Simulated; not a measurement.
# Si2Pt2Th, a composed functional: a self-consistent calculation at fixed positions

Program: an electronic-structure code (development build), plane waves with its own PAW datasets. The cell is strained, with displaced atoms. It was generated, and needn't be a real material.

## Input

Lengths are in Å, energies in eV and positions fractional. Keys for the starting density, mixing and convergence are left out.

```yaml
crystal:
  lattice:
    - [0.109256, 4.218755, -0.020401]
    - [4.268523, 0.109256, 0.027933]
    - [2.156774, 2.187462, -5.08025]
  atoms:
    - { symbol: Si, position: [0.35403, 0.382085, 0.259289] }
    - { symbol: Si, position: [0.641808, 0.63029, 0.727083] }
    - { symbol: Pt, position: [0.72728, 0.249089, 0.50189] }
    - { symbol: Pt, position: [0.22893, 0.782198, 0.493786] }
    - { symbol: Th, position: [0.987661, 0.007515, 0.000897] }
kpoints:
  mp_grid: { grid: [5, 5, 4], shift: [0.0, 0.0, 0.0] }
magnetization:
  spin_polarized: false
scf:
  occupations: { method: fermi_dirac }
  lower_state_search: "off"
hamiltonian:
  pseudopotentials: { kind: paw }
  xc:
    exchange: { pbe: { weight: 1.0, kappa: 1.162, mu: 0.1848 } }
    correlation: { pbe: { weight: 1.0, beta: 0.064 } }
basis:
  ecutwfc: 420
```

## Result

- Free energy: -39395.5371 eV per cell, -7879.1074 eV per atom (its zero depends on the PAW datasets)
- Energy extrapolated to zero smearing: -39395.4922 eV per cell
- Valence electrons: 56
- k-points at the start of the run: 51
- Spin: not polarised

Electrons near each atom are the smooth valence density's integral over a sphere (radii in Å: Si 1.40, Pt 1.40, Th 1.40). The spheres may overlap, only waves up to 11 Å⁻¹ are summed, and the values aren't ionic charges.

| Atom | Electrons |
|---|---|
| Si 1 | 3.76 |
| Si 2 | 3.83 |
| Pt 3 | 17.29 |
| Pt 4 | 17.31 |
| Th 5 | 8.48 |

Long-wave Fourier components of the smooth valence density, as its integral over the cell times exp(-iG·r), in electrons:

| h k l | d, Å | Re | Im |
|---|---|---|---|
| 0 0 1 | 5.083 | -22.6 | -0.47 |
| 0 1 0 | 3.951 | 5.98 | -0.45 |
| 0 1 1 | 3.914 | 1.42 | -0.15 |
| 1 0 1 | 3.907 | 2.60 | 0.19 |
| 1 0 0 | 3.880 | 3.36 | 0.41 |
| 1 1 1 | 3.078 | -15.9 | -1.05 |
| 1 -1 0 | 2.923 | -15.2 | -4.46 |
| 0 1 -1 | 2.670 | 1.48 | 0.07 |
| 1 0 2 | 2.654 | 4.73 | 0.43 |
| 0 1 2 | 2.636 | 4.87 | -0.17 |
| 1 1 0 | 2.635 | 21.5 | 0.84 |
| 1 1 2 | 2.630 | 21.5 | 1.30 |
| 1 0 -1 | 2.628 | 4.41 | 0.26 |
| 1 -1 1 | 2.552 | 20.1 | 4.81 |

This state isn't known to be the ground state.
